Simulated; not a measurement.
# InSiTe3, r2SCAN: a self-consistent calculation at fixed positions

Program: an electronic-structure code (development build), plane waves with its own PAW datasets. The cell is strained, with displaced atoms. It was generated, and needn't be a real material.

## Input

Lengths are in Å, energies in eV and positions fractional. Keys for the starting density, mixing and convergence are left out.

```yaml
crystal:
  lattice:
    - [3.537517, 5.954846, 0.02829]
    - [-3.441379, 5.899341, -0.078877]
    - [0.108065, -0.029451, 6.92847]
  atoms:
    - { symbol: In, position: [0.318541, 0.379506, 0.484008] }
    - { symbol: Si, position: [0.017877, 0.989705, 0.35365] }
    - { symbol: Te, position: [0.985138, 0.682484, 0.254685] }
    - { symbol: Te, position: [0.348841, 0.99472, 0.231627] }
    - { symbol: Te, position: [0.665189, 0.327904, 0.22321] }
kpoints:
  mp_grid: { grid: [3, 3, 3], shift: [0.5, 0.5, 0.5] }
magnetization:
  spin_polarized: false
scf:
  occupations: { method: fermi_dirac }
  lower_state_search: "off"
hamiltonian:
  pseudopotentials: { kind: paw }
  xc: r2scan
basis:
  ecutwfc: 500
```

## Result

- Free energy: -27233.5942 eV per cell, -5446.7188 eV per atom (its zero depends on the PAW datasets)
- Energy extrapolated to zero smearing: -27233.5213 eV per cell
- Valence electrons: 65
- k-points at the start of the run: 14
- Spin: not polarised

Electrons near each atom are the smooth valence density's integral over a sphere (radii in Å: In 1.40, Si 1.40, Te 1.40). The spheres may overlap, only waves up to 11 Å⁻¹ are summed, and the values aren't ionic charges.

| Atom | Electrons |
|---|---|
| In 1 | 11.37 |
| Si 2 | 3.37 |
| Te 3 | 14.21 |
| Te 4 | 14.09 |
| Te 5 | 14.06 |

Long-wave Fourier components of the smooth valence density, as the integral over the cell of the density times exp(-iG·r), in electrons:

| h k l | d, Å | Re | Im |
|---|---|---|---|
| 0 0 1 | 6.926 | -9.62 | -46.1 |
| 1 0 0 | 6.055 | -3.15 | -8.37 |
| 0 1 0 | 5.970 | -3.58 | -6.52 |
| 1 1 0 | 5.926 | -1.45 | 11.3 |
| 1 0 1 | 4.610 | 1.20 | 9.37 |
| 0 1 -1 | 4.593 | 6.14 | 7.06 |
| 1 1 -1 | 4.523 | 1.52 | -9.91 |
| 1 0 -1 | 4.509 | 0.09 | 9.87 |
| 1 1 1 | 4.483 | 5.26 | -11.3 |
| 0 1 1 | 4.454 | 6.78 | 2.01 |
| 1 -1 0 | 3.488 | -6.04 | -24.5 |
| 0 0 2 | 3.463 | -22.9 | -2.01 |
| 2 1 0 | 3.462 | -5.65 | 26.2 |
| 1 2 0 | 3.414 | -7.31 | -30.5 |

This state isn't known to be the ground state.
